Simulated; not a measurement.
# Mg3, r2SCAN: a self-consistent calculation at fixed positions

Program: an electronic-structure code (development build), plane waves with its own PAW datasets. The cell is a crystal's, with a point defect. It was generated, and needn't be a real material.

## Input

Lengths are in Å, energies in eV and positions fractional. Keys for the starting density, mixing and convergence are left out.

```yaml
crystal:
  lattice:
    - [-1.655515, 4.949276, 1.695643]
    - [1.602924, 1.700917, 4.880864]
    - [1.620825, 1.606835, -1.601561]
  atoms:
    - { symbol: Mg, position: [0.013899, 0.998001, 0.996096] }
    - { symbol: Mg, position: [0.514249, 0.470928, 0.983363] }
    - { symbol: Mg, position: [0.497639, 0.985311, 0.553783] }
kpoints:
  mp_grid: { grid: [4, 4, 7], shift: [0.5, 0.0, 0.5] }
magnetization:
  spin_polarized: false
scf:
  occupations: { method: methfessel_paxton, width: 0.1498 }
  lower_state_search: "off"
hamiltonian:
  pseudopotentials: { kind: paw }
  xc: r2scan
basis:
  ecutwfc: 500
```

## Result

- Free energy: -5777.7749 eV per cell, -1925.9250 eV per atom (its zero depends on the PAW datasets)
- Energy extrapolated to zero smearing: -5777.7742 eV per cell
- Valence electrons: 30
- k-points at the start of the run: 56
- Spin: not polarised

Electrons near each atom are the smooth valence density's integral over a sphere (radii in Å: Mg 1.40). The spheres may overlap, only waves up to 11 Å⁻¹ are summed, and the values aren't ionic charges.

| Atom | Electrons |
|---|---|
| Mg 1 | 9.02 |
| Mg 2 | 9.04 |
| Mg 3 | 9.02 |

Long-wave Fourier components of the smooth valence density, as its integral over the cell times exp(-iG·r), in electrons:

| h k l | d, Å | Re | Im |
|---|---|---|---|
| 1 1 0 | 4.676 | 8.36 | -0.75 |
| 1 0 0 | 4.639 | -8.35 | -0.11 |
| 0 1 0 | 4.577 | 8.40 | -0.65 |
| 2 1 0 | 2.705 | 6.45 | -0.28 |
| 1 2 0 | 2.668 | -6.17 | -3.55 |
| 1 -1 0 | 2.648 | 6.25 | -1.93 |
| 0 0 1 | 2.639 | 6.91 | 3.06 |
| 1 0 1 | 2.635 | 6.21 | -2.61 |
| 0 1 -1 | 2.627 | -5.93 | -3.35 |
| 2 2 0 | 2.338 | 18.5 | 1.55 |
| 2 0 0 | 2.320 | 18.6 | -2.00 |
| 1 1 -1 | 2.301 | 18.0 | 1.97 |
| 1 1 1 | 2.296 | 18.3 | -0.51 |
| 0 2 0 | 2.288 | 18.1 | 3.49 |

This state isn't known to be the ground state.
